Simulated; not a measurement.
# Tb4Ge8Pd4, r2SCAN: a self-consistent calculation at fixed positions

Program: an electronic-structure code (development build), plane waves with its own PAW datasets. The cell is a known structure type with other elements put in, then strained and with its atoms displaced. It was generated, and needn't be a real material.

## Input

Lengths are in Å, energies in eV and positions fractional. Keys for the starting density, mixing and convergence are left out.

```yaml
crystal:
  lattice:
    - [-0.059739, 0.004378, 8.701569]
    - [4.30624, 0.035787, -0.029704]
    - [2.250387, 8.179717, -4.361537]
  atoms:
    - { symbol: Tb, position: [0.678848, 0.841065, 0.392605] }
    - { symbol: Tb, position: [0.297047, 0.205131, 0.596365] }
    - { symbol: Ge, position: [0.068018, 0.381389, 0.155046] }
    - { symbol: Ge, position: [0.926363, 0.578892, 0.85472] }
    - { symbol: Ge, position: [0.644146, 0.177026, 0.595033] }
    - { symbol: Ge, position: [0.041149, 0.798431, 0.402856] }
    - { symbol: Ge, position: [0.349398, 0.773798, 0.413201] }
    - { symbol: Ge, position: [0.953156, 0.182485, 0.615054] }
    - { symbol: Ge, position: [0.556264, 0.415965, 0.131142] }
    - { symbol: Ge, position: [0.412847, 0.559376, 0.849819] }
    - { symbol: Tb, position: [0.255454, 0.009564, 0.000764] }
    - { symbol: Tb, position: [0.748879, 0.996139, 0.004926] }
    - { symbol: Pd, position: [0.389747, 0.343844, 0.288241] }
    - { symbol: Pd, position: [0.097517, 0.624597, 0.711798] }
    - { symbol: Pd, position: [0.600721, 0.669035, 0.70714] }
    - { symbol: Pd, position: [0.904526, 0.338703, 0.302301] }
kpoints:
  mp_grid: { grid: [3, 4, 3], shift: [0.0, 0.0, 0.5] }
magnetization:
  spin_polarized: false
scf:
  occupations: { method: fermi_dirac }
  lower_state_search: standard
hamiltonian:
  pseudopotentials: { kind: paw }
  xc: r2scan
basis:
  ecutwfc: 500
```

## Result

- Free energy: -102183.2126 eV per cell, -6386.4508 eV per atom (its zero depends on the PAW datasets)
- Energy extrapolated to zero smearing: -102182.9439 eV per cell
- Valence electrons: 260
- k-points at the start of the run: 19
- Spin: not polarised

Electrons near each atom are the smooth valence density's integral over a sphere (radii in Å: Tb 1.40, Ge 1.40, Pd 1.40). The spheres may overlap, only waves up to 11 Å⁻¹ are summed, and the values aren't ionic charges.

| Atom | Electrons |
|---|---|
| Tb 1 | 16.88 |
| Tb 2 | 16.90 |
| Ge 3 | 13.11 |
| Ge 4 | 13.08 |
| Ge 5 | 13.23 |
| Ge 6 | 13.20 |
| Ge 7 | 13.16 |
| Ge 8 | 13.16 |
| Ge 9 | 13.30 |
| Ge 10 | 13.34 |
| Tb 11 | 16.75 |
| Tb 12 | 16.69 |
| Pd 13 | 17.64 |
| Pd 14 | 17.68 |
| Pd 15 | 17.65 |
| Pd 16 | 17.61 |

Long-wave Fourier components of the smooth valence density, as its integral over the cell times exp(-iG·r), in electrons:

| h k l | d, Å | Re | Im |
|---|---|---|---|
| 0 0 1 | 8.163 | -21.7 | 0.95 |
| 1 0 0 | 7.682 | -2.57 | -3.66 |
| 1 0 -1 | 7.675 | -1.42 | -0.74 |
| 1 0 1 | 4.616 | 1.46 | 1.68 |
| 1 0 -2 | 4.612 | -4.32 | -2.24 |
| 2 0 -1 | 4.351 | -26.8 | 4.88 |
| 0 1 1 | 4.180 | -31.0 | -6.40 |
| 0 1 0 | 4.146 | -16.4 | -6.04 |
| 0 0 2 | 4.082 | -9.06 | -0.25 |
| 1 -1 -1 | 3.880 | 2.00 | -5.40 |
| 2 0 0 | 3.841 | 8.93 | 1.53 |
| 1 1 0 | 3.838 | -7.88 | 5.82 |
| 2 0 -2 | 3.837 | -1.74 | 1.21 |
| 1 -1 -2 | 3.524 | -0.55 | -0.37 |

This state isn't known to be the ground state.
